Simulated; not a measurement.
# RbZn4As3, PBE: a self-consistent calculation at fixed positions

Program: an electronic-structure code (development build), plane waves with its own PAW datasets. The cell is a known structure type with other elements put in, at an estimated volume, with no exact symmetry. It was generated, and needn't be a real material.

## Input

Lengths are in Å, energies in eV and positions fractional. Keys for the starting density, mixing and convergence are left out.

```yaml
crystal:
  lattice:
    - [4.20047143, -0.01710413, -0.00639449]
    - [-0.01710413, 4.18896336, 0.03122653]
    - [-0.01586258, 0.07745664, 10.51213097]
  atoms:
    - { symbol: Rb, position: [0.973375, 0.05225, 0.493035] }
    - { symbol: Zn, position: [0.978892, 0.539086, 0.15549] }
    - { symbol: Zn, position: [0.493451, 0.970031, 0.156084] }
    - { symbol: Zn, position: [0.011448, 0.47674, 0.845143] }
    - { symbol: Zn, position: [0.485656, 0.987199, 0.839704] }
    - { symbol: As, position: [0.514819, 0.477051, 0.262067] }
    - { symbol: As, position: [0.525311, 0.439394, 0.720017] }
    - { symbol: As, position: [0.976584, 0.971198, 0.988376] }
kpoints:
  mp_grid: { grid: [4, 4, 2], shift: [0.0, 0.5, 0.0] }
magnetization:
  spin_polarized: false
scf:
  occupations: { method: gaussian, width: 0.0136 }
  lower_state_search: "off"
hamiltonian:
  pseudopotentials: { kind: paw }
  xc: pbe
basis:
  ecutwfc: 420
```

## Result

- Free energy: -31113.4859 eV per cell, -3889.1857 eV per atom (its zero depends on the PAW datasets)
- Energy extrapolated to zero smearing: -31113.4859 eV per cell
- Valence electrons: 102
- k-points at the start of the run: 16
- Spin: not polarised

Electrons near each atom are the smooth valence density's integral over a sphere (radii in Å: Rb 1.40, Zn 1.40, As 1.40). The spheres may overlap, only waves up to 11 Å⁻¹ are summed, and the values aren't ionic charges.

| Atom | Electrons |
|---|---|
| Rb 1 | 7.45 |
| Zn 2 | 11.43 |
| Zn 3 | 11.39 |
| Zn 4 | 11.36 |
| Zn 5 | 11.41 |
| As 6 | 14.36 |
| As 7 | 14.25 |
| As 8 | 14.26 |

Long-wave Fourier components of the smooth valence density, as its integral over the cell times exp(-iG·r), in electrons:

| h k l | d, Å | Re | Im |
|---|---|---|---|
| 0 0 1 | 10.511 | 27.9 | 0.66 |
| 0 0 2 | 5.256 | -21.7 | -0.56 |
| 1 0 0 | 4.200 | -6.55 | 5.10 |
| 0 1 0 | 4.189 | -5.79 | -2.40 |
| 0 1 1 | 3.911 | 15.3 | 8.37 |
| 1 0 -1 | 3.904 | 8.35 | -0.77 |
| 1 0 1 | 3.897 | 10.7 | 0.81 |
| 0 1 -1 | 3.871 | 2.79 | 5.11 |
| 0 0 3 | 3.504 | -21.3 | 2.58 |
| 0 1 2 | 3.299 | 36.6 | 8.07 |
| 1 0 -2 | 3.286 | 33.8 | -4.48 |
| 1 0 2 | 3.276 | 38.1 | 4.52 |
| 0 1 -2 | 3.252 | 30.8 | 0.69 |
| 1 -1 0 | 2.978 | -0.50 | -6.09 |

This state isn't known to be the ground state.
